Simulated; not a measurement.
# Rb4O6Tb2, PBE: a self-consistent calculation at fixed positions

Program: an electronic-structure code (development build), plane waves with its own PAW datasets. The cell is strained, with displaced atoms. It was generated, and needn't be a real material.

## Input

Lengths are in Å, energies in eV and positions fractional. Keys for the starting density, mixing and convergence are left out.

```yaml
crystal:
  lattice:
    - [5.474027, 3.716632, -0.001793]
    - [5.544856, -3.821198, 0.034797]
    - [-0.01845, 0.030198, -6.022943]
  atoms:
    - { symbol: Rb, position: [0.470894, 0.195726, 0.744638] }
    - { symbol: Rb, position: [0.524186, 0.807867, 0.246805] }
    - { symbol: Rb, position: [0.803406, 0.528847, 0.748843] }
    - { symbol: Rb, position: [0.187913, 0.481405, 0.253303] }
    - { symbol: O, position: [0.358468, 0.644665, 0.841436] }
    - { symbol: O, position: [0.643437, 0.356426, 0.355574] }
    - { symbol: O, position: [0.134701, 0.135816, 0.002064] }
    - { symbol: O, position: [0.862329, 0.869822, 0.501374] }
    - { symbol: O, position: [0.864755, 0.861988, 0.995423] }
    - { symbol: O, position: [0.136402, 0.134896, 0.498445] }
    - { symbol: Tb, position: [0.102782, 0.902882, 0.750902] }
    - { symbol: Tb, position: [0.909837, 0.091162, 0.25014] }
kpoints:
  mp_grid: { grid: [3, 3, 3], shift: [0.0, 0.0, 0.5] }
magnetization:
  spin_polarized: false
scf:
  occupations: { method: fermi_dirac }
  lower_state_search: "off"
hamiltonian:
  pseudopotentials: { kind: paw }
  xc: pbe
basis:
  ecutwfc: 420
```

## Result

- Free energy: -36359.9415 eV per cell, -3029.9951 eV per atom (its zero depends on the PAW datasets)
- Energy extrapolated to zero smearing: -36359.2334 eV per cell
- Valence electrons: 110
- k-points at the start of the run: 14
- Spin: not polarised

Electrons near each atom are the smooth valence density's integral over a sphere (radii in Å: Rb 1.40, O 0.95, Tb 1.40). The spheres may overlap, only waves up to 11 Å⁻¹ are summed, and the values aren't ionic charges.

| Atom | Electrons |
|---|---|
| Rb 1 | 7.49 |
| Rb 2 | 7.48 |
| Rb 3 | 7.49 |
| Rb 4 | 7.48 |
| O 5 | 5.58 |
| O 6 | 5.54 |
| O 7 | 5.59 |
| O 8 | 5.57 |
| O 9 | 5.57 |
| O 10 | 5.58 |
| Tb 11 | 17.22 |
| Tb 12 | 17.17 |

Long-wave Fourier components of the smooth valence density, as its integral over the cell times exp(-iG·r), in electrons:

| h k l | d, Å | Re | Im |
|---|---|---|---|
| 0 1 0 | 6.276 | 26.1 | 0.86 |
| 1 0 0 | 6.167 | 25.7 | -1.03 |
| 0 0 1 | 6.023 | -0.65 | 0.39 |
| 1 1 0 | 5.509 | 26.7 | -0.76 |
| 0 1 -1 | 4.371 | 14.2 | 6.05 |
| 0 1 1 | 4.321 | -13.7 | 5.09 |
| 1 0 1 | 4.319 | 14.3 | -6.02 |
| 1 0 -1 | 4.298 | -13.5 | -3.87 |
| 1 1 -1 | 4.077 | -0.59 | -0.58 |
| 1 1 1 | 4.053 | -0.13 | -0.26 |
| 1 -1 0 | 3.768 | 24.0 | -0.63 |
| 1 2 0 | 3.326 | 10.7 | -0.14 |
| 2 1 0 | 3.277 | 9.65 | -0.91 |
| 1 -1 1 | 3.209 | 33.0 | 4.77 |

This state isn't known to be the ground state.
